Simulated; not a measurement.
# Cs2Be2Na2, PBEsol with spin-orbit coupling: a self-consistent calculation at fixed positions

Program: an electronic-structure code (development build), plane waves with its own PAW datasets. The cell is a known structure type with other elements put in, at an estimated volume. It was generated, and needn't be a real material.

## Input

Lengths are in Å, energies in eV and positions fractional. Keys for the starting density, mixing and convergence are left out.

```yaml
crystal:
  lattice:
    - [4.50856, 0.0, 0.0]
    - [-2.25428, 3.904528, 0.0]
    - [0.0, 0.0, 10.139908]
  atoms:
    - { symbol: Cs, position: [0.3333, 0.6667, 0.25] }
    - { symbol: Cs, position: [0.6666, 0.3333, 0.75] }
    - { symbol: Be, position: [0.3333, 0.6667, 0.75] }
    - { symbol: Be, position: [0.6666, 0.3333, 0.25] }
    - { symbol: Na, position: [0.0, 0.0, 0.0] }
    - { symbol: Na, position: [0.0, 0.0, 0.5] }
kpoints:
  mp_grid: { grid: [5, 5, 2], shift: [0.0, 0.0, 0.5] }
magnetization:
  noncollinear: true
  spin_orbit: true
scf:
  occupations: { method: fermi_dirac, width: 0.1297 }
hamiltonian:
  pseudopotentials: { kind: paw_fr }
  xc: pbesol
basis:
  ecutwfc: 420
```

## Result

- Free energy: -14303.4939 eV per cell, -2383.9157 eV per atom (its zero depends on the PAW datasets)
- Energy extrapolated to zero smearing: -14303.3600 eV per cell
- Valence electrons: 40
- k-points at the start of the run: 9
- Spin: spinor wavefunctions, with every site's spin moment under 0.01 μB

Electrons near each atom are the smooth valence density's integral over a sphere (radii in Å: Cs 1.40, Be 1.31, Na 1.40). The spheres may overlap, only waves up to 11 Å⁻¹ are summed, and the values aren't ionic charges.

| Atom | Electrons |
|---|---|
| Cs 1 | 6.79 |
| Cs 2 | 6.79 |
| Be 3 | 1.60 |
| Be 4 | 1.60 |
| Na 5 | 8.22 |
| Na 6 | 8.22 |

Long-wave Fourier components of the smooth valence density, as its integral over the cell times exp(-iG·r), in electrons:

| h k l | d, Å | Re | Im |
|---|---|---|---|
| 0 0 2 | 5.070 | 1.38 | 0.00 |
| 0 1 0 | 3.905 | 8.94 | 0.00 |
| 1 0 0 | 3.905 | 8.93 | 0.00 |
| 1 -1 0 | 3.905 | 8.93 | 0.00 |
| 0 1 1 | 3.644 | 5.48 | 0.00 |
| 0 1 -1 | 3.644 | -5.48 | 0.00 |
| 1 0 1 | 3.644 | -5.48 | 0.00 |
| 1 0 -1 | 3.644 | 5.48 | 0.00 |
| 1 -1 1 | 3.644 | 5.48 | 0.00 |
| 1 -1 -1 | 3.644 | -5.48 | 0.00 |
| 0 1 2 | 3.094 | 17.1 | 0.00 |
| 0 1 -2 | 3.094 | 17.1 | 0.00 |
| 1 0 2 | 3.094 | 17.1 | 0.00 |
| 1 0 -2 | 3.094 | 17.1 | 0.00 |

This state isn't known to be the ground state.
